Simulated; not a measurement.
# Fe2Ti4O10, PBE +U: a self-consistent calculation at fixed positions

Program: an electronic-structure code (development build), plane waves with its own PAW datasets. The cell is strained, with displaced atoms. It was generated, and needn't be a real material.

## Input

Lengths are in Å, energies in eV and positions fractional. Keys for the starting density, mixing and convergence are left out.

```yaml
crystal:
  lattice:
    - [3.742656, 0.005761, 0.04213]
    - [1.863803, -4.841415, 0.026471]
    - [-0.113211, 0.011121, -10.071126]
  atoms:
    - { symbol: Fe, position: [0.213556, 0.600277, 0.742146], spin: -3.0 }
    - { symbol: Fe, position: [0.822533, 0.388032, 0.246588], spin: 3.0 }
    - { symbol: Ti, position: [0.135096, 0.727555, 0.430311], spin: 2.0 }
    - { symbol: Ti, position: [0.851789, 0.292955, 0.931054], spin: 2.0 }
    - { symbol: Ti, position: [0.877775, 0.265716, 0.567621], spin: -2.0 }
    - { symbol: Ti, position: [0.131871, 0.724674, 0.063839], spin: 2.0 }
    - { symbol: O, position: [0.799157, 0.439445, 0.747215] }
    - { symbol: O, position: [0.207507, 0.557552, 0.247484] }
    - { symbol: O, position: [0.076267, 0.88955, 0.891828] }
    - { symbol: O, position: [0.932967, 0.104492, 0.381528] }
    - { symbol: O, position: [0.946481, 0.099146, 0.11083] }
    - { symbol: O, position: [0.061704, 0.911559, 0.607891] }
    - { symbol: O, position: [0.300211, 0.374112, 0.935716] }
    - { symbol: O, position: [0.676513, 0.61462, 0.435337] }
    - { symbol: O, position: [0.682249, 0.632156, 0.064313] }
    - { symbol: O, position: [0.317051, 0.365659, 0.567809] }
kpoints:
  mp_grid: { grid: [5, 4, 2], shift: [0.0, 0.5, 0.5] }
magnetization:
  spin_polarized: true
scf:
  occupations: { method: fermi_dirac }
  lower_state_search: "off"
hamiltonian:
  pseudopotentials: { kind: paw }
  xc: pbe
  hubbard:
    projectors: all-electron-ortho-atomic
    sites:
      - { species: Fe, l: d, u: 7.47, j: 0.7 }
      - { species: Ti, l: d, u: 3.1, j: 0.64 }
basis:
  ecutwfc: 420
```

## Result

- Free energy: -24637.0736 eV per cell, -1539.8171 eV per atom (its zero depends on the PAW datasets)
- Valence electrons: 140
- Spin: collinear
- Total spin moment of the cell: about 0.0 μB

Electrons near each atom are the smooth valence density's integral over a sphere (radii in Å: Fe 1.40, Ti 1.40, O 0.95). The spheres may overlap, only waves up to 11 Å⁻¹ are summed, and the values aren't ionic charges. The spin moments are the program's own, from other spheres that don't overlap.

| Atom | Electrons | Spin moment, μB |
|---|---|---|
| Fe 1 | 15.69 | -3.39 |
| Fe 2 | 15.89 | 3.31 |
| Ti 3 | 11.74 | 0.04 |
| Ti 4 | 11.73 | -0.02 |
| Ti 5 | 12.14 | -0.01 |
| Ti 6 | 12.01 | 0.02 |
| O 7 | 5.81 | -0.04 |
| O 8 | 5.79 | 0.03 |
| O 9 | 5.74 | -0.01 |
| O 10 | 5.76 | 0.01 |
| O 11 | 5.76 | 0.01 |
| O 12 | 5.82 | -0.01 |
| O 13 | 5.82 | -0.02 |
| O 14 | 5.79 | 0.02 |
| O 15 | 5.82 | 0.02 |
| O 16 | 5.82 | -0.02 |

Long-wave Fourier components of the smooth valence density, as its integral over the cell times exp(-iG·r), in electrons:

| h k l | d, Å | Re | Im |
|---|---|---|---|
| 0 0 1 | 10.069 | -0.06 | -0.11 |
| 0 0 2 | 5.035 | 5.45 | -1.83 |
| 0 1 0 | 4.844 | -35.4 | -1.20 |
| 0 1 -1 | 4.369 | -1.04 | 1.92 |
| 0 1 1 | 4.362 | -1.25 | -0.06 |
| 0 1 -2 | 3.495 | 18.7 | 1.53 |
| 1 0 0 | 3.494 | 42.2 | -1.70 |
| 1 1 0 | 3.487 | 40.0 | -1.93 |
| 0 1 2 | 3.487 | 17.7 | 1.45 |
| 0 0 3 | 3.356 | 2.53 | 0.99 |
| 1 0 -1 | 3.322 | -15.5 | 3.19 |
| 1 1 -1 | 3.317 | 11.7 | -1.18 |
| 1 0 1 | 3.281 | 15.4 | -1.79 |
| 1 1 1 | 3.273 | -13.9 | 0.64 |

This state isn't known to be the ground state.
